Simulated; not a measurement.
# DyPd, PBE: a self-consistent calculation at fixed positions

Program: an electronic-structure code (development build), plane waves with its own PAW datasets. The cell is a known structure type with other elements put in, at an estimated volume. It was generated, and needn't be a real material.

## Input

Lengths are in Å, energies in eV and positions fractional. Keys for the starting density, mixing and convergence are left out.

```yaml
crystal:
  lattice:
    - [0.0, 2.720572, 2.720572]
    - [2.720572, 0.0, 2.720572]
    - [2.720572, 2.720572, 0.0]
  atoms:
    - { symbol: Dy, position: [0.0, 0.0, 0.0] }
    - { symbol: Pd, position: [0.5, 0.5, 0.5] }
kpoints:
  mp_grid: { grid: [6, 6, 6], shift: [0.0, 0.0, 0.0] }
magnetization:
  spin_polarized: false
scf:
  occupations: { method: fermi_dirac }
  lower_state_search: "off"
hamiltonian:
  pseudopotentials: { kind: paw }
  xc: pbe
basis:
  ecutwfc: 420
```

## Result

- Free energy: -17575.5357 eV per cell, -8787.7679 eV per atom (its zero depends on the PAW datasets)
- Energy extrapolated to zero smearing: -17575.1637 eV per cell
- Valence electrons: 38
- k-points at the start of the run: 16
- Spin: not polarised

Electrons near each atom are the smooth valence density's integral over a sphere (radii in Å: Dy 1.40, Pd 1.40). The spheres may overlap, only waves up to 11 Å⁻¹ are summed, and the values aren't ionic charges.

| Atom | Electrons |
|---|---|
| Dy 1 | 18.16 |
| Pd 2 | 17.57 |

Long-wave Fourier components of the smooth valence density, as the integral over the cell of the density times exp(-iG·r), in electrons:

| h k l | d, Å | Re | Im |
|---|---|---|---|
| 0 0 1 | 3.141 | 1.00 | 0.00 |
| 0 1 0 | 3.141 | 1.00 | 0.00 |
| 1 0 0 | 3.141 | 1.00 | 0.00 |
| 1 1 1 | 3.141 | 1.00 | 0.00 |
| 0 1 1 | 2.721 | 22.5 | 0.00 |
| 1 0 1 | 2.721 | 22.5 | 0.00 |
| 1 1 0 | 2.721 | 22.5 | 0.00 |
| 0 1 -1 | 1.924 | 15.2 | 0.00 |
| 1 0 -1 | 1.924 | 15.2 | 0.00 |
| 1 1 2 | 1.924 | 15.2 | 0.00 |
| 1 2 1 | 1.924 | 15.2 | 0.00 |
| 1 -1 0 | 1.924 | 15.2 | 0.00 |
| 2 1 1 | 1.924 | 15.2 | 0.00 |
| 0 1 2 | 1.641 | 1.33 | 0.00 |

This state isn't known to be the ground state. Spin polarisation was switched off, and a magnetic state may lie much lower.
